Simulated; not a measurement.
# Li2Be2B2O6, r2SCAN: a self-consistent calculation at fixed positions

Program: an electronic-structure code (development build), plane waves with its own PAW datasets. The cell is strained, with displaced atoms. It was generated, and needn't be a real material.

## Input

Lengths are in Å, energies in eV and positions fractional. Keys for the starting density, mixing and convergence are left out.

```yaml
crystal:
  lattice:
    - [4.82372, -0.010959, -0.052923]
    - [2.357718, 4.137067, 0.016508]
    - [1.83282, 1.559144, 5.531127]
  atoms:
    - { symbol: Li, position: [0.741931, 0.128332, 0.147737] }
    - { symbol: Li, position: [0.249413, 0.872198, 0.846456] }
    - { symbol: Be, position: [0.345417, 0.724107, 0.346573] }
    - { symbol: Be, position: [0.630435, 0.283379, 0.6624] }
    - { symbol: B, position: [0.087648, 0.383995, 0.25717] }
    - { symbol: B, position: [0.940675, 0.577579, 0.732132] }
    - { symbol: O, position: [0.134315, 0.680518, 0.204108] }
    - { symbol: O, position: [0.899306, 0.290719, 0.783321] }
    - { symbol: O, position: [0.287804, 0.078132, 0.271081] }
    - { symbol: O, position: [0.705748, 0.874344, 0.734396] }
    - { symbol: O, position: [0.267225, 0.573618, 0.659555] }
    - { symbol: O, position: [0.791716, 0.401001, 0.349246] }
kpoints:
  mp_grid: { grid: [4, 5, 3], shift: [0.0, 0.0, 0.5] }
magnetization:
  spin_polarized: false
scf:
  occupations: { method: fermi_dirac }
  lower_state_search: "off"
hamiltonian:
  pseudopotentials: { kind: paw }
  xc: r2scan
basis:
  ecutwfc: 500
```

## Result

- Free energy: -4336.4418 eV per cell, -361.3702 eV per atom (its zero depends on the PAW datasets)
- Energy extrapolated to zero smearing: -4336.4418 eV per cell
- Valence electrons: 52
- k-points at the start of the run: 31
- Spin: not polarised

Electrons near each atom are the smooth valence density's integral over a sphere (radii in Å: Li 1.40, Be 1.31, B 1.15, O 0.95). The spheres may overlap, only waves up to 11 Å⁻¹ are summed, and the values aren't ionic charges.

| Atom | Electrons |
|---|---|
| Li 1 | 2.97 |
| Li 2 | 3.45 |
| Be 3 | 4.22 |
| Be 4 | 3.75 |
| B 5 | 5.68 |
| B 6 | 5.16 |
| O 7 | 5.92 |
| O 8 | 5.96 |
| O 9 | 6.10 |
| O 10 | 5.99 |
| O 11 | 5.93 |
| O 12 | 5.98 |

Long-wave Fourier components of the smooth valence density, as its integral over the cell times exp(-iG·r), in electrons:

| h k l | d, Å | Re | Im |
|---|---|---|---|
| 0 0 1 | 5.535 | -3.74 | 0.35 |
| 1 0 0 | 4.160 | 7.71 | -1.37 |
| 0 1 0 | 3.976 | -4.01 | -0.04 |
| 1 1 1 | 3.939 | -2.79 | 0.94 |
| 1 1 0 | 3.812 | 1.86 | -1.97 |
| 0 1 1 | 3.769 | 1.11 | -0.06 |
| 1 0 1 | 3.559 | -5.08 | -1.19 |
| 1 0 -1 | 3.132 | 7.77 | 0.46 |
| 0 1 -1 | 2.870 | 7.93 | 1.24 |
| 1 1 2 | 2.825 | 18.4 | 0.54 |
| 0 0 2 | 2.767 | -22.7 | -0.24 |
| 1 1 -1 | 2.687 | 3.04 | 1.11 |
| 0 1 2 | 2.646 | 5.39 | 0.85 |
| 1 0 2 | 2.459 | -8.84 | 2.25 |

This state isn't known to be the ground state.
